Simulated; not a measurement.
# Sr4Sn2S8, PBE: a self-consistent calculation at fixed positions

Program: an electronic-structure code (development build), plane waves with its own PAW datasets. The cell matches entry 1536641 of the Crystallography Open Database, at 1.031 times its volume per atom.

## Input

Lengths are in Å, energies in eV and positions fractional. Keys for the starting density, mixing and convergence are left out.

```yaml
crystal:
  lattice:
    - [-10.079037, 0.0, 0.0]
    - [0.0, -5.208227, 3.658639]
    - [0.0, 5.208227, 3.658639]
  atoms:
    - { symbol: Sr, position: [0.0, 0.20747, 0.20747] }
    - { symbol: Sr, position: [0.5, 0.20747, 0.20747] }
    - { symbol: Sr, position: [0.75, 0.47938, 0.85786] }
    - { symbol: Sr, position: [0.25, 0.85786, 0.47938] }
    - { symbol: Sn, position: [0.75, 0.90394, 0.45694] }
    - { symbol: Sn, position: [0.25, 0.45694, 0.90394] }
    - { symbol: S, position: [0.9438, 0.09856, 0.64564] }
    - { symbol: S, position: [0.0562, 0.64564, 0.09856] }
    - { symbol: S, position: [0.5562, 0.09856, 0.64564] }
    - { symbol: S, position: [0.4438, 0.64564, 0.09856] }
    - { symbol: S, position: [0.75, 0.5092, 0.3848] }
    - { symbol: S, position: [0.25, 0.3848, 0.5092] }
    - { symbol: S, position: [0.75, 0.9522, 0.0936] }
    - { symbol: S, position: [0.25, 0.0936, 0.9522] }
kpoints:
  mp_grid: { grid: [2, 3, 3], shift: [0.5, 0.5, 0.5] }
magnetization:
  spin_polarized: false
scf:
  occupations: { method: fermi_dirac }
  lower_state_search: "off"
hamiltonian:
  pseudopotentials: { kind: paw }
  xc: pbe
basis:
  ecutwfc: 420
```

## Result

- Free energy: -33461.4957 eV per cell, -2390.1068 eV per atom (its zero depends on the PAW datasets)
- Energy extrapolated to zero smearing: -33461.4957 eV per cell
- Valence electrons: 116
- k-points at the start of the run: 4
- Spin: not polarised

Electrons near each atom are the smooth valence density's integral over a sphere (radii in Å: Sr 1.40, Sn 1.40, S 1.32). The spheres may overlap, only waves up to 11 Å⁻¹ are summed, and the values aren't ionic charges.

| Atom | Electrons |
|---|---|
| Sr 1 | 8.00 |
| Sr 2 | 8.00 |
| Sr 3 | 7.99 |
| Sr 4 | 7.99 |
| Sn 5 | 12.40 |
| Sn 6 | 12.40 |
| S 7 | 5.32 |
| S 8 | 5.32 |
| S 9 | 5.32 |
| S 10 | 5.32 |
| S 11 | 5.35 |
| S 12 | 5.35 |
| S 13 | 5.39 |
| S 14 | 5.39 |

Long-wave Fourier components of the smooth valence density, as its integral over the cell times exp(-iG·r), in electrons:

| h k l | d, Å | Re | Im |
|---|---|---|---|
| 0 0 1 | 5.988 | 1.90 | -8.62 |
| 0 1 0 | 5.988 | 1.90 | -8.62 |
| 0 1 -1 | 5.208 | -22.5 | 0.00 |
| 1 0 1 | 5.148 | 5.65 | -12.3 |
| 1 0 -1 | 5.148 | -5.65 | -12.3 |
| 1 1 0 | 5.148 | -5.65 | 12.3 |
| 1 -1 0 | 5.148 | 5.65 | 12.3 |
| 2 0 0 | 5.040 | -26.4 | 0.00 |
| 1 1 -1 | 4.627 | -1.37 | 0.00 |
| 1 -1 1 | 4.627 | 1.37 | 0.00 |
| 2 0 1 | 3.856 | 7.62 | -13.7 |
| 2 0 -1 | 3.856 | 7.62 | 13.7 |
| 2 1 0 | 3.856 | 7.62 | -13.7 |
| 2 -1 0 | 3.856 | 7.62 | 13.7 |

This state isn't known to be the ground state.
